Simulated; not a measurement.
# Rh2MnSn, HSE06: a self-consistent calculation at fixed positions

Program: an electronic-structure code (development build), plane waves with its own PAW datasets. The cell is strained, with displaced atoms. It was generated, and needn't be a real material.

## Input

Lengths are in Å, energies in eV and positions fractional. Keys for the starting density, mixing and convergence are left out.

```yaml
crystal:
  lattice:
    - [-0.155707, 3.303029, 3.064855]
    - [3.208697, -0.001887, 2.911035]
    - [3.316665, 3.257176, -0.109855]
  atoms:
    - { symbol: Rh, position: [0.247473, 0.209059, 0.229619], spin: 1.0 }
    - { symbol: Rh, position: [0.739051, 0.755725, 0.740924], spin: 1.0 }
    - { symbol: Mn, position: [0.034829, 0.030476, 0.969557], spin: 4.5 }
    - { symbol: Sn, position: [0.396488, 0.589859, 0.495016], spin: 0.0 }
kpoints:
  mp_grid: { grid: [3, 3, 3], shift: [0, 0, 0] }
magnetization:
  spin_polarized: true
scf:
  occupations: { method: fermi_dirac }
hamiltonian:
  pseudopotentials: { kind: paw }
  xc: hse06
basis:
  ecutwfc: 420
```

## Result

The hybrid ran on the mesh above. Its free energy and density were then corrected to a 5×5×5 mesh, by adding the change that a PBE run showed between the two meshes.

- Free energy: -22736.7870 eV per cell, -5684.1967 eV per atom (its zero depends on the PAW datasets)
- Valence electrons: 63
- k-points at the start of the run: 14
- Spin: collinear
- Total spin moment of the cell: about 5.5 μB

Electrons near each atom are the smooth valence density's integral over a sphere (radii in Å: Rh 1.40, Mn 1.40, Sn 1.40). The spheres may overlap, only waves up to 11 Å⁻¹ are summed, and the values aren't ionic charges. The spin moments are the program's own, from other spheres that don't overlap.

| Atom | Electrons | Spin moment, μB |
|---|---|---|
| Rh 1 | 16.55 | 0.48 |
| Rh 2 | 16.29 | 0.58 |
| Mn 3 | 14.23 | 4.08 |
| Sn 4 | 12.64 | -0.02 |

Long-wave Fourier components of the smooth valence density, as its integral over the cell times exp(-iG·r), in electrons:

| h k l | d, Å | Re | Im |
|---|---|---|---|
| 1 0 0 | 3.848 | 3.01 | -8.50 |
| 0 0 1 | 3.777 | 2.66 | 1.98 |
| 1 1 1 | 3.605 | -1.92 | -4.52 |
| 0 1 0 | 3.603 | 6.91 | 3.20 |
| 0 1 1 | 3.332 | -3.90 | -9.24 |
| 1 0 1 | 3.281 | -5.25 | 2.14 |
| 1 1 0 | 3.035 | -3.56 | -6.82 |
| 1 -1 0 | 2.353 | 27.3 | 4.53 |
| 1 0 -1 | 2.342 | 29.7 | -0.65 |
| 1 1 2 | 2.322 | 30.0 | 6.04 |
| 2 1 1 | 2.243 | 26.8 | 5.05 |
| 0 1 -1 | 2.213 | 27.9 | -6.09 |
| 1 2 1 | 2.157 | 25.9 | -0.72 |
| 1 -1 -1 | 2.048 | 8.41 | -7.14 |

This state isn't known to be the ground state.
